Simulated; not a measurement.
# KAlF4, a composed functional: a self-consistent calculation at fixed positions

Program: an electronic-structure code (development build), plane waves with its own PAW datasets. The cell is a known structure type with other elements put in, then strained and with its atoms displaced. It was generated, and needn't be a real material. It carries a charge of -1 e.

## Input

Lengths are in Å, energies in eV and positions fractional. Keys for the starting density, mixing and convergence are left out.

```yaml
crystal:
  lattice:
    - [3.548499, -0.001557, -0.005625]
    - [-0.001557, 3.541463, -0.001036]
    - [-0.009696, -0.001785, 6.103209]
  atoms:
    - { symbol: K, position: [0.47862, 0.487199, 0.50001] }
    - { symbol: Al, position: [0.967144, 0.964147, 0.009687] }
    - { symbol: F, position: [0.509181, 0.008799, 0.019667] }
    - { symbol: F, position: [0.992935, 0.494959, 0.027864] }
    - { symbol: F, position: [0.043741, 0.030965, 0.287643] }
    - { symbol: F, position: [0.994674, 0.018554, 0.712056] }
kpoints:
  mp_grid: { grid: [3, 3, 2], shift: [0, 0, 0] }
magnetization:
  spin_polarized: false
scf:
  occupations: { method: gaussian, width: 0.1221 }
hamiltonian:
  pseudopotentials: { kind: paw }
  xc: { exchange: pbesol, correlation: pbesol, exx: { coeff: 0.362 } }
total_charge: -1
basis:
  ecutwfc: 420
```

## Result

The hybrid ran on the mesh above. Its free energy and density were then corrected to a 5×5×3 mesh, by adding the change that a PBEsol run showed between the two meshes.

- Free energy: -5270.6264 eV per cell, -878.4377 eV per atom (its zero depends on the PAW datasets)
- Valence electrons: 41
- k-points at the start of the run: 10
- Spin: not polarised

Electrons near each atom are the smooth valence density's integral over a sphere (radii in Å: K 1.40, Al 1.40, F 0.96). The spheres may overlap, only waves up to 11 Å⁻¹ are summed, and the values aren't ionic charges.

| Atom | Electrons |
|---|---|
| K 1 | 7.94 |
| Al 2 | 5.73 |
| F 3 | 6.93 |
| F 4 | 6.92 |
| F 5 | 6.87 |
| F 6 | 6.81 |

Long-wave Fourier components of the smooth valence density, as the integral over the cell of the density times exp(-iG·r), in electrons:

| h k l | d, Å | Re | Im |
|---|---|---|---|
| 0 0 1 | 6.103 | 4.30 | -2.02 |
| 1 0 0 | 3.549 | 6.63 | -1.39 |
| 0 1 0 | 3.542 | 6.69 | -2.61 |
| 1 0 -1 | 3.072 | 4.44 | 1.82 |
| 0 1 -1 | 3.064 | 3.41 | 0.18 |
| 1 0 1 | 3.063 | 1.30 | 1.53 |
| 0 1 1 | 3.062 | 2.43 | 0.73 |
| 0 0 2 | 3.052 | 6.05 | -3.32 |
| 1 -1 0 | 2.508 | 4.24 | 0.53 |
| 1 1 0 | 2.506 | 3.70 | -1.46 |
| 1 -1 -1 | 2.321 | -14.0 | -1.62 |
| 1 1 -1 | 2.320 | -13.2 | -1.79 |
| 1 -1 1 | 2.318 | -16.1 | 0.99 |
| 1 0 -2 | 2.317 | -12.7 | 1.58 |

This state isn't known to be the ground state.
